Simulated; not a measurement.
# Sm2Cs2Se6Zn2, PBE: a self-consistent calculation at fixed positions

Program: an electronic-structure code (development build), plane waves with its own PAW datasets. The cell is strained, with displaced atoms. It was generated, and needn't be a real material.

## Input

Lengths are in Å, energies in eV and positions fractional. Keys for the starting density, mixing and convergence are left out.

```yaml
crystal:
  lattice:
    - [4.139615, 0.019898, 0.072393]
    - [2.032434, -7.601567, -0.245196]
    - [-0.191654, -0.396625, -10.963316]
  atoms:
    - { symbol: Sm, position: [0.004473, 0.99299, 0.007284] }
    - { symbol: Sm, position: [0.986759, 0.012766, 0.489536] }
    - { symbol: Cs, position: [0.743737, 0.518034, 0.759179] }
    - { symbol: Cs, position: [0.204692, 0.487976, 0.257624] }
    - { symbol: Se, position: [0.37849, 0.261398, 0.931252] }
    - { symbol: Se, position: [0.654257, 0.740458, 0.44056] }
    - { symbol: Se, position: [0.616161, 0.743679, 0.060305] }
    - { symbol: Se, position: [0.368956, 0.24321, 0.557319] }
    - { symbol: Se, position: [0.073483, 0.876223, 0.76185] }
    - { symbol: Se, position: [0.968428, 0.107662, 0.241374] }
    - { symbol: Zn, position: [0.476049, 0.082748, 0.757733] }
    - { symbol: Zn, position: [0.570337, 0.93187, 0.252472] }
kpoints:
  mp_grid: { grid: [5, 3, 2], shift: [0.0, 0.5, 0.5] }
magnetization:
  spin_polarized: false
scf:
  occupations: { method: fermi_dirac }
  lower_state_search: "off"
hamiltonian:
  pseudopotentials: { kind: paw }
  xc: pbe
basis:
  ecutwfc: 420
```

## Result

- Free energy: -67289.8048 eV per cell, -5607.4837 eV per atom (its zero depends on the PAW datasets)
- Energy extrapolated to zero smearing: -67288.9938 eV per cell
- Valence electrons: 170
- k-points at the start of the run: 15
- Spin: not polarised

Electrons near each atom are the smooth valence density's integral over a sphere (radii in Å: Sm 1.40, Cs 1.40, Se 1.40, Zn 1.40). The spheres may overlap, only waves up to 11 Å⁻¹ are summed, and the values aren't ionic charges.

| Atom | Electrons |
|---|---|
| Sm 1 | 13.70 |
| Sm 2 | 13.70 |
| Cs 3 | 6.71 |
| Cs 4 | 6.72 |
| Se 5 | 15.07 |
| Se 6 | 15.05 |
| Se 7 | 15.06 |
| Se 8 | 15.10 |
| Se 9 | 15.08 |
| Se 10 | 15.21 |
| Zn 11 | 11.30 |
| Zn 12 | 11.36 |

Long-wave Fourier components of the smooth valence density, as the integral over the cell of the density times exp(-iG·r), in electrons:

| h k l | d, Å | Re | Im |
|---|---|---|---|
| 0 0 1 | 10.936 | 2.01 | -1.11 |
| 0 1 0 | 7.596 | 53.8 | 0.05 |
| 0 1 1 | 6.463 | 11.7 | -0.53 |
| 0 1 -1 | 6.036 | -10.8 | 4.58 |
| 0 0 2 | 5.468 | 4.66 | 5.07 |
| 0 1 2 | 4.599 | -5.09 | -0.56 |
| 0 1 -2 | 4.292 | -4.99 | 0.46 |
| 1 0 0 | 4.000 | -6.02 | 1.12 |
| 1 1 0 | 3.984 | -11.4 | 2.04 |
| 1 0 -1 | 3.822 | -19.7 | 2.96 |
| 0 2 0 | 3.798 | -6.41 | -3.53 |
| 1 1 -1 | 3.761 | 22.3 | -2.10 |
| 1 1 1 | 3.727 | -12.8 | 0.46 |
| 1 0 1 | 3.695 | 17.3 | -7.29 |

This state isn't known to be the ground state. Spin polarisation was switched off, and a magnetic state may lie much lower.
